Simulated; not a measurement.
# BaNbO3, r2SCAN: a self-consistent calculation at fixed positions

Program: an electronic-structure code (development build), plane waves with its own PAW datasets. The cell is strained, with displaced atoms. It was generated, and needn't be a real material.

## Input

Lengths are in Å, energies in eV and positions fractional. Keys for the starting density, mixing and convergence are left out.

```yaml
crystal:
  lattice:
    - [4.031909, 0.004929, -0.034591]
    - [0.004929, 4.138257, 0.000473]
    - [-0.034591, 0.000473, 4.107885]
  atoms:
    - { symbol: Ba, position: [0.502992, 0.507177, 0.509844] }
    - { symbol: Nb, position: [0.013915, 0.010913, 0.991375] }
    - { symbol: O, position: [0.989625, 0.001175, 0.502712] }
    - { symbol: O, position: [0.503872, 0.002851, 0.002277] }
    - { symbol: O, position: [0.997562, 0.493759, 0.985916] }
kpoints:
  mp_grid: { grid: [5, 4, 5], shift: [0.0, 0.0, 0.0] }
magnetization:
  spin_polarized: false
scf:
  occupations: { method: fermi_dirac }
  lower_state_search: "off"
hamiltonian:
  pseudopotentials: { kind: paw }
  xc: r2scan
basis:
  ecutwfc: 500
```

## Result

- Free energy: -12241.4544 eV per cell, -2448.2909 eV per atom (its zero depends on the PAW datasets)
- Energy extrapolated to zero smearing: -12241.4227 eV per cell
- Valence electrons: 41
- k-points at the start of the run: 51
- Spin: not polarised

Electrons near each atom are the smooth valence density's integral over a sphere (radii in Å: Ba 1.40, Nb 1.40, O 0.95). The spheres may overlap, only waves up to 11 Å⁻¹ are summed, and the values aren't ionic charges.

| Atom | Electrons |
|---|---|
| Ba 1 | 7.41 |
| Nb 2 | 11.86 |
| O 3 | 5.77 |
| O 4 | 5.80 |
| O 5 | 5.77 |

Long-wave Fourier components of the smooth valence density, as the integral over the cell of the density times exp(-iG·r), in electrons:

| h k l | d, Å | Re | Im |
|---|---|---|---|
| 0 1 0 | 4.138 | 8.62 | -0.70 |
| 0 0 1 | 4.107 | 8.58 | 1.29 |
| 1 0 0 | 4.032 | 8.54 | -0.11 |
| 0 1 1 | 2.916 | 5.27 | -1.05 |
| 0 1 -1 | 2.915 | 5.21 | -0.59 |
| 1 0 -1 | 2.902 | 5.14 | -1.43 |
| 1 1 0 | 2.891 | 5.09 | -1.01 |
| 1 -1 0 | 2.884 | 5.13 | 0.42 |
| 1 0 1 | 2.853 | 5.00 | -0.05 |
| 1 1 -1 | 2.378 | -8.34 | -1.11 |
| 1 -1 -1 | 2.374 | -8.20 | -0.48 |
| 1 1 1 | 2.351 | -8.09 | -0.75 |
| 1 -1 1 | 2.347 | -8.10 | -0.12 |
| 0 2 0 | 2.069 | 14.6 | -0.54 |

This state isn't known to be the ground state.
